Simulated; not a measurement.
# Y4Au2P4O2, a composed functional: a self-consistent calculation at fixed positions

Program: an electronic-structure code (development build), plane waves with its own PAW datasets. The cell is a known structure type with other elements put in, at an estimated volume. It was generated, and needn't be a real material.

## Input

Lengths are in Å, energies in eV and positions fractional. Keys for the starting density, mixing and convergence are left out.

```yaml
crystal:
  lattice:
    - [0.0, 4.203197, 0.0]
    - [7.499889, -2.101599, 0.0]
    - [-0.995504, 2.101599, -7.45087]
  atoms:
    - { symbol: "Y", position: [0.13227, 0.95199, 0.68745] }
    - { symbol: "Y", position: [0.86773, 0.04801, 0.31255] }
    - { symbol: "Y", position: [0.17372, 0.61602, 0.26858] }
    - { symbol: "Y", position: [0.82628, 0.38398, 0.73142] }
    - { symbol: Au, position: [0.41175, 0.6975, 0.874] }
    - { symbol: Au, position: [0.58825, 0.3025, 0.126] }
    - { symbol: P, position: [0.1488, 0.2684, 0.9708] }
    - { symbol: P, position: [0.8512, 0.7316, 0.0292] }
    - { symbol: P, position: [0.5492, 0.6454, 0.547] }
    - { symbol: P, position: [0.4508, 0.3546, 0.453] }
    - { symbol: O, position: [0.28, 0.929, 0.369] }
    - { symbol: O, position: [0.72, 0.071, 0.631] }
kpoints:
  mp_grid: { grid: [5, 3, 3], shift: [0.0, 0.0, 0.5] }
magnetization:
  spin_polarized: false
scf:
  occupations: { method: fermi_dirac }
  lower_state_search: "off"
hamiltonian:
  pseudopotentials: { kind: paw }
  xc: { exchange: r2scan, correlation: pbe }
basis:
  ecutwfc: 500
```

## Result

- Free energy: -45951.6994 eV per cell, -3829.3083 eV per atom (its zero depends on the PAW datasets)
- Energy extrapolated to zero smearing: -45951.6850 eV per cell
- Valence electrons: 114
- k-points at the start of the run: 23
- Spin: not polarised

Electrons near each atom are the smooth valence density's integral over a sphere (radii in Å: Y 1.40, Au 1.40, P 1.39, O 0.95). The spheres may overlap, only waves up to 11 Å⁻¹ are summed, and the values aren't ionic charges.

| Atom | Electrons |
|---|---|
| Y 1 | 8.72 |
| Y 2 | 8.72 |
| Y 3 | 8.75 |
| Y 4 | 8.75 |
| Au 5 | 18.10 |
| Au 6 | 18.10 |
| P 7 | 4.77 |
| P 8 | 4.77 |
| P 9 | 4.79 |
| P 10 | 4.79 |
| O 11 | 5.71 |
| O 12 | 5.71 |

Long-wave Fourier components of the smooth valence density, as its integral over the cell times exp(-iG·r), in electrons:

| h k l | d, Å | Re | Im |
|---|---|---|---|
| 0 0 1 | 7.451 | 7.57 | 0.00 |
| 0 1 0 | 7.434 | -3.10 | 0.00 |
| 0 1 -1 | 5.650 | -3.32 | 0.00 |
| 0 1 1 | 4.945 | -26.8 | 0.00 |
| 1 0 0 | 3.939 | -12.7 | 0.00 |
| 1 -1 1 | 3.939 | -12.7 | 0.00 |
| 1 0 1 | 3.868 | -10.5 | 0.00 |
| 1 -1 0 | 3.868 | -10.5 | 0.00 |
| 0 0 2 | 3.725 | -13.2 | 0.00 |
| 0 2 0 | 3.717 | -9.89 | 0.00 |
| 0 1 -2 | 3.523 | 21.9 | 0.00 |
| 0 2 -1 | 3.517 | -26.2 | 0.00 |
| 1 0 -1 | 3.193 | -11.4 | 0.00 |
| 1 -1 2 | 3.193 | -11.4 | 0.00 |

This state isn't known to be the ground state.
